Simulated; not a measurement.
# Si4Bi2I4, r2SCAN: a self-consistent calculation at fixed positions

Program: an electronic-structure code (development build), plane waves with its own PAW datasets. The cell is a known structure type with other elements put in, then strained and with its atoms displaced. It was generated, and needn't be a real material.

## Input

Lengths are in Å, energies in eV and positions fractional. Keys for the starting density, mixing and convergence are left out.

```yaml
crystal:
  lattice:
    - [7.165121, 0.028844, -0.203434]
    - [3.555506, -6.641405, -0.295938]
    - [2.819837, -0.184525, -6.994687]
  atoms:
    - { symbol: Si, position: [0.129063, 0.025416, 0.654172] }
    - { symbol: Si, position: [0.859408, 0.988312, 0.334721] }
    - { symbol: Bi, position: [0.111321, 0.734628, 0.983349] }
    - { symbol: Bi, position: [0.858935, 0.278631, 0.997655] }
    - { symbol: Si, position: [0.635501, 0.023075, 0.139214] }
    - { symbol: Si, position: [0.335188, 0.981043, 0.885401] }
    - { symbol: I, position: [0.43471, 0.573818, 0.269891] }
    - { symbol: I, position: [0.976906, 0.592868, 0.734224] }
    - { symbol: I, position: [0.555323, 0.426491, 0.734585] }
    - { symbol: I, position: [0.010266, 0.430186, 0.255477] }
kpoints:
  mp_grid: { grid: [3, 3, 3], shift: [0.0, 0.5, 0.0] }
magnetization:
  spin_polarized: false
scf:
  occupations: { method: fermi_dirac }
  lower_state_search: "off"
hamiltonian:
  pseudopotentials: { kind: paw }
  xc: r2scan
basis:
  ecutwfc: 500
```

## Result

- Free energy: -57482.5303 eV per cell, -5748.2530 eV per atom (its zero depends on the PAW datasets)
- Energy extrapolated to zero smearing: -57482.3933 eV per cell
- Valence electrons: 114
- k-points at the start of the run: 14
- Spin: not polarised

Electrons near each atom are the smooth valence density's integral over a sphere (radii in Å: Si 1.40, Bi 1.40, I 1.40). The spheres may overlap, only waves up to 11 Å⁻¹ are summed, and the values aren't ionic charges.

| Atom | Electrons |
|---|---|
| Si 1 | 2.80 |
| Si 2 | 2.82 |
| Bi 3 | 12.83 |
| Bi 4 | 12.80 |
| Si 5 | 2.89 |
| Si 6 | 2.84 |
| I 7 | 15.07 |
| I 8 | 15.10 |
| I 9 | 15.06 |
| I 10 | 15.09 |

Long-wave Fourier components of the smooth valence density, as its integral over the cell times exp(-iG·r), in electrons:

| h k l | d, Å | Re | Im |
|---|---|---|---|
| 0 0 1 | 6.903 | 21.4 | 1.02 |
| 0 1 0 | 6.647 | -44.6 | 1.73 |
| 1 0 0 | 5.959 | 19.5 | 1.77 |
| 1 1 0 | 5.820 | 17.7 | 2.27 |
| 1 1 1 | 5.628 | 2.30 | 1.51 |
| 1 0 1 | 5.528 | 7.30 | 2.33 |
| 0 1 1 | 4.933 | -0.19 | -0.07 |
| 0 1 -1 | 4.656 | 4.01 | -1.01 |
| 1 0 -1 | 3.905 | 18.8 | 0.39 |
| 1 1 -1 | 3.795 | 16.3 | -1.18 |
| 1 -1 0 | 3.725 | -18.2 | -3.74 |
| 1 1 2 | 3.637 | 9.90 | 2.00 |
| 1 2 1 | 3.635 | 18.1 | -2.22 |
| 1 2 0 | 3.624 | -21.5 | -2.36 |

This state isn't known to be the ground state.
